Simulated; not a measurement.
# Tm4P4I4, PBE +U: a self-consistent calculation at fixed positions

Program: an electronic-structure code (development build), plane waves with its own PAW datasets. The cell is a known structure type with other elements put in, at an estimated volume. It was generated, and needn't be a real material.

## Input

Lengths are in Å, energies in eV and positions fractional. Keys for the starting density, mixing and convergence are left out.

```yaml
crystal:
  lattice:
    - [7.47096089, 5.58520554, 3.68106141]
    - [6.70483082, -5.58520554, -3.68106141]
    - [-1.10312754, -0.95103295, 3.68106141]
  atoms:
    - { symbol: Tm, position: [0.13422, 0.61915, 0.61913], spin: 2.0 }
    - { symbol: Tm, position: [0.63422, 0.11915, 0.61913], spin: -2.0 }
    - { symbol: Tm, position: [0.36578, 0.88085, 0.38087], spin: 2.0 }
    - { symbol: Tm, position: [0.86578, 0.38085, 0.38087], spin: -2.0 }
    - { symbol: P, position: [0.173985, 0.920465, 0.92048], spin: 0.0 }
    - { symbol: P, position: [0.673985, 0.420465, 0.92048], spin: 0.0 }
    - { symbol: P, position: [0.326015, 0.579535, 0.07952], spin: 0.0 }
    - { symbol: P, position: [0.826015, 0.079535, 0.07952], spin: 0.0 }
    - { symbol: I, position: [0.418415, 0.218055, 0.21804], spin: 0.0 }
    - { symbol: I, position: [0.918415, 0.718055, 0.21804], spin: 0.0 }
    - { symbol: I, position: [0.081585, 0.281945, 0.78196], spin: 0.0 }
    - { symbol: I, position: [0.581585, 0.781945, 0.78196], spin: 0.0 }
kpoints:
  mp_grid: { grid: [2, 2, 5], shift: [0.0, 0.0, 0.5] }
magnetization:
  spin_polarized: true
scf:
  occupations: { method: fermi_dirac, width: 0.0914 }
hamiltonian:
  pseudopotentials: { kind: paw }
  xc: pbe
  hubbard:
    projectors: all-electron-ortho-atomic
    sites: [{ species: Tm, l: f, u_eff: 5.38 }]
basis:
  ecutwfc: 420
```

## Result

- Free energy: -84722.9224 eV per cell, -7060.2435 eV per atom (its zero depends on the PAW datasets)
- Energy extrapolated to zero smearing: -84722.7239 eV per cell
- Valence electrons: 180
- k-points at the start of the run: 12 (the crystal's symmetry wasn't imposed)
- Spin: collinear
- Total spin moment of the cell: about 0.0 μB

Electrons near each atom are the smooth valence density's integral over a sphere (radii in Å: Tm 1.40, P 1.39, I 1.40). The spheres may overlap, only waves up to 11 Å⁻¹ are summed, and the values aren't ionic charges. The spin moments are the program's own, from other spheres that don't overlap.

| Atom | Electrons | Spin moment, μB |
|---|---|---|
| Tm 1 | 20.80 | 1.73 |
| Tm 2 | 20.80 | -1.73 |
| Tm 3 | 20.80 | 1.73 |
| Tm 4 | 20.80 | -1.73 |
| P 5 | 4.31 | -0.05 |
| P 6 | 4.31 | 0.05 |
| P 7 | 4.31 | -0.05 |
| P 8 | 4.31 | 0.05 |
| I 9 | 15.12 | 0.01 |
| I 10 | 15.12 | -0.01 |
| I 11 | 15.12 | 0.01 |
| I 12 | 15.12 | -0.01 |

Long-wave Fourier components of the smooth valence density, as its integral over the cell times exp(-iG·r), in electrons:

| h k l | d, Å | Re | Im |
|---|---|---|---|
| 1 1 0 | 6.728 | -23.6 | 0.00 |
| 1 -1 0 | 6.328 | -64.1 | 0.00 |
| 2 0 0 | 5.004 | 11.3 | 0.00 |
| 0 2 0 | 4.296 | -35.6 | 0.00 |
| 1 1 -1 | 3.681 | 9.53 | 0.00 |
| 1 -1 1 | 3.681 | 9.54 | 0.00 |
| 0 0 1 | 3.597 | -32.1 | 0.00 |
| 0 2 -1 | 3.594 | -32.1 | 0.00 |
| 2 2 0 | 3.364 | -69.3 | 0.00 |
| 3 1 0 | 3.177 | 14.7 | 0.00 |
| 2 -2 0 | 3.164 | 20.9 | 0.00 |
| 3 -1 0 | 3.047 | 47.2 | 0.00 |
| 2 0 1 | 2.957 | 83.9 | 0.00 |
| 2 2 -1 | 2.956 | 83.9 | 0.00 |

A later search on this cell and these settings reached a lower state, so the state above isn't the ground state. An open f shell has many self-consistent states, and a run often ends in a higher one.
